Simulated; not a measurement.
# Y2S2FeSnCo2, BLYP: a self-consistent calculation at fixed positions

Program: an electronic-structure code (development build), plane waves with its own PAW datasets. The cell is a stack of two films. It was generated, and needn't be a real material.

## Input

Lengths are in Å, energies in eV and positions fractional. Keys for the starting density, mixing and convergence are left out.

```yaml
crystal:
  lattice:
    - [4.030712, -0.088474, -0.110294]
    - [2.091977, -3.420032, -0.089182]
    - [-0.285648, 0.101783, 10.485852]
  atoms:
    - { symbol: "Y", position: [0.345056, 0.940311, 0.079768] }
    - { symbol: "Y", position: [0.619706, 0.345036, 0.36907] }
    - { symbol: S, position: [0.998071, 0.634859, 0.213271] }
    - { symbol: S, position: [0.351299, 0.954674, 0.528144] }
    - { symbol: Fe, position: [0.549342, 0.979645, 0.810758] }
    - { symbol: Sn, position: [0.86956, 0.32132, 0.64431] }
    - { symbol: Co, position: [0.829842, 0.344649, 0.9138] }
    - { symbol: Co, position: [0.221995, 0.663057, 0.74654] }
kpoints:
  mp_grid: { grid: [5, 5, 2], shift: [0.0, 0.5, 0.5] }
magnetization:
  spin_polarized: false
scf:
  occupations: { method: gaussian, width: 0.0232 }
  lower_state_search: "off"
hamiltonian:
  pseudopotentials: { kind: paw }
  xc: blyp
basis:
  ecutwfc: 420
```

## Result

- Free energy: -30333.2400 eV per cell, -3791.6550 eV per atom (its zero depends on the PAW datasets)
- Energy extrapolated to zero smearing: -30333.2379 eV per cell
- Valence electrons: 98
- k-points at the start of the run: 25
- Spin: not polarised

Electrons near each atom are the smooth valence density's integral over a sphere (radii in Å: Y 1.40, S 1.32, Fe 1.40, Sn 1.40, Co 1.39). The spheres may overlap, only waves up to 11 Å⁻¹ are summed, and the values aren't ionic charges.

| Atom | Electrons |
|---|---|
| Y 1 | 9.10 |
| Y 2 | 9.01 |
| S 3 | 5.58 |
| S 4 | 5.79 |
| Fe 5 | 15.82 |
| Sn 6 | 12.90 |
| Co 7 | 16.69 |
| Co 8 | 17.00 |

Long-wave Fourier components of the smooth valence density, as its integral over the cell times exp(-iG·r), in electrons:

| h k l | d, Å | Re | Im |
|---|---|---|---|
| 0 0 1 | 10.473 | 9.25 | 33.1 |
| 0 0 2 | 5.236 | -17.0 | 9.25 |
| 1 1 0 | 3.524 | 8.82 | -14.8 |
| 0 0 3 | 3.491 | -2.42 | -7.10 |
| 1 1 -1 | 3.399 | -8.88 | -9.90 |
| 1 0 0 | 3.391 | -3.17 | 5.45 |
| 0 1 0 | 3.373 | -3.11 | -5.61 |
| 1 1 1 | 3.284 | -3.29 | -4.12 |
| 1 0 -1 | 3.261 | 0.32 | 2.23 |
| 0 1 -1 | 3.228 | 5.42 | 0.87 |
| 0 1 1 | 3.194 | 2.81 | 0.15 |
| 1 0 1 | 3.192 | -0.41 | 4.26 |
| 1 1 -2 | 3.003 | 4.42 | -21.7 |
| 1 0 -2 | 2.894 | 16.6 | 18.4 |

This state isn't known to be the ground state.
